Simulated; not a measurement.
# Ce6Sb2, r2SCAN: a self-consistent calculation at fixed positions

Program: an electronic-structure code (development build), plane waves with its own PAW datasets. The cell is a known structure type with other elements put in, at an estimated volume. It was generated, and needn't be a real material.

## Input

Lengths are in Å, energies in eV and positions fractional. Keys for the starting density, mixing and convergence are left out.

```yaml
crystal:
  lattice:
    - [6.266837, 0.0, 0.0]
    - [0.0, 6.266837, 0.0]
    - [0.0, 0.0, 6.266837]
  atoms:
    - { symbol: Ce, position: [0.25, 0.0, 0.5] }
    - { symbol: Ce, position: [0.5, 0.75, 0.0] }
    - { symbol: Ce, position: [0.75, 0.0, 0.5] }
    - { symbol: Ce, position: [0.5, 0.25, 0.0] }
    - { symbol: Ce, position: [0.0, 0.5, 0.75] }
    - { symbol: Ce, position: [0.0, 0.5, 0.25] }
    - { symbol: Sb, position: [0.0, 0.0, 0.0] }
    - { symbol: Sb, position: [0.5, 0.5, 0.5] }
kpoints:
  mp_grid: { grid: [3, 3, 3], shift: [0.0, 0.0, 0.0] }
magnetization:
  spin_polarized: false
scf:
  occupations: { method: fermi_dirac, width: 0.0165 }
  lower_state_search: standard
hamiltonian:
  pseudopotentials: { kind: paw }
  xc: r2scan
basis:
  ecutwfc: 500
```

## Result

- Free energy: -52539.2598 eV per cell, -6567.4075 eV per atom (its zero depends on the PAW datasets)
- Energy extrapolated to zero smearing: -52539.2396 eV per cell
- Valence electrons: 102
- k-points at the start of the run: 4
- Spin: not polarised

Electrons near each atom are the smooth valence density's integral over a sphere (radii in Å: Ce 1.40, Sb 1.40). The spheres may overlap, only waves up to 11 Å⁻¹ are summed, and the values aren't ionic charges.

| Atom | Electrons |
|---|---|
| Ce 1 | 9.39 |
| Ce 2 | 9.39 |
| Ce 3 | 9.39 |
| Ce 4 | 9.39 |
| Ce 5 | 9.39 |
| Ce 6 | 9.39 |
| Sb 7 | 13.14 |
| Sb 8 | 13.14 |

Long-wave Fourier components of the smooth valence density, as its integral over the cell times exp(-iG·r), in electrons:

| h k l | d, Å | Re | Im |
|---|---|---|---|
| 0 1 1 | 4.431 | 8.06 | 0.00 |
| 0 1 -1 | 4.431 | 8.06 | 0.00 |
| 1 0 1 | 4.431 | 8.06 | 0.00 |
| 1 0 -1 | 4.431 | 8.06 | 0.00 |
| 1 1 0 | 4.431 | 8.06 | 0.00 |
| 1 -1 0 | 4.431 | 8.06 | 0.00 |
| 0 0 2 | 3.133 | 28.6 | 0.00 |
| 0 2 0 | 3.133 | 28.6 | 0.00 |
| 2 0 0 | 3.133 | 28.6 | 0.00 |
| 0 1 2 | 2.803 | 15.7 | 0.00 |
| 0 1 -2 | 2.803 | 15.7 | 0.00 |
| 0 2 1 | 2.803 | -15.7 | 0.00 |
| 0 2 -1 | 2.803 | -15.7 | 0.00 |
| 1 0 2 | 2.803 | -15.7 | 0.00 |

This state isn't known to be the ground state.
